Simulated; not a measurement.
# In2O6B2, a composed functional: a self-consistent calculation at fixed positions

Program: an electronic-structure code (development build), plane waves with its own PAW datasets. The cell is strained, with displaced atoms. It was generated, and needn't be a real material.

## Input

Lengths are in Å, energies in eV and positions fractional. Keys for the starting density, mixing and convergence are left out.

```yaml
crystal:
  lattice:
    - [2.415723, 4.227923, 0.034438]
    - [-2.432183, 4.237426, -0.007667]
    - [-2.38176, 1.432135, 5.116292]
  atoms:
    - { symbol: In, position: [0.015805, 0.996646, 0.989802] }
    - { symbol: In, position: [0.521928, 0.045607, 0.479175] }
    - { symbol: O, position: [0.975283, 0.79263, 0.765093] }
    - { symbol: O, position: [0.224854, 0.232377, 0.744256] }
    - { symbol: O, position: [0.534464, 0.493903, 0.736074] }
    - { symbol: O, position: [0.047155, 0.223194, 0.21541] }
    - { symbol: O, position: [0.758107, 0.791015, 0.252104] }
    - { symbol: O, position: [0.38918, 0.537096, 0.237907] }
    - { symbol: B, position: [0.246376, 0.544912, 0.744157] }
    - { symbol: B, position: [0.765257, 0.514161, 0.268233] }
kpoints:
  mp_grid: { grid: [5, 5, 4], shift: [0.0, 0.5, 0.0] }
magnetization:
  spin_polarized: false
scf:
  occupations: { method: fermi_dirac }
  lower_state_search: "off"
hamiltonian:
  pseudopotentials: { kind: paw }
  xc: { exchange: b88, correlation: vwn5 }
basis:
  ecutwfc: 420
```

## Result

- Free energy: -15129.2397 eV per cell, -1512.9240 eV per atom (its zero depends on the PAW datasets)
- Energy extrapolated to zero smearing: -15129.2397 eV per cell
- Valence electrons: 68
- k-points at the start of the run: 51
- Spin: not polarised

Electrons near each atom are the smooth valence density's integral over a sphere (radii in Å: In 1.40, O 0.95, B 1.15). The spheres may overlap, only waves up to 11 Å⁻¹ are summed, and the values aren't ionic charges.

| Atom | Electrons |
|---|---|
| In 1 | 12.03 |
| In 2 | 11.60 |
| O 3 | 6.03 |
| O 4 | 5.81 |
| O 5 | 5.96 |
| O 6 | 5.78 |
| O 7 | 5.99 |
| O 8 | 5.84 |
| B 9 | 5.33 |
| B 10 | 4.14 |

Long-wave Fourier components of the smooth valence density, as the integral over the cell of the density times exp(-iG·r), in electrons:

| h k l | d, Å | Re | Im |
|---|---|---|---|
| 0 0 1 | 5.132 | 1.18 | -0.48 |
| 1 1 0 | 4.074 | 0.64 | 4.64 |
| 1 0 0 | 4.070 | 2.37 | -2.67 |
| 0 1 1 | 4.052 | 1.99 | 1.43 |
| 1 1 1 | 3.719 | 10.4 | -0.64 |
| 0 1 0 | 3.715 | 8.15 | -1.03 |
| 1 0 -1 | 3.658 | 12.0 | -3.85 |
| 1 0 1 | 2.864 | 21.0 | -1.05 |
| 1 1 -1 | 2.839 | 18.6 | -6.86 |
| 0 1 2 | 2.825 | 18.4 | 0.70 |
| 0 0 2 | 2.566 | -12.8 | 0.23 |
| 0 1 -1 | 2.501 | -0.14 | 2.24 |
| 1 1 2 | 2.498 | -1.87 | -1.02 |
| 1 0 -2 | 2.462 | 0.39 | 2.82 |

This state isn't known to be the ground state.
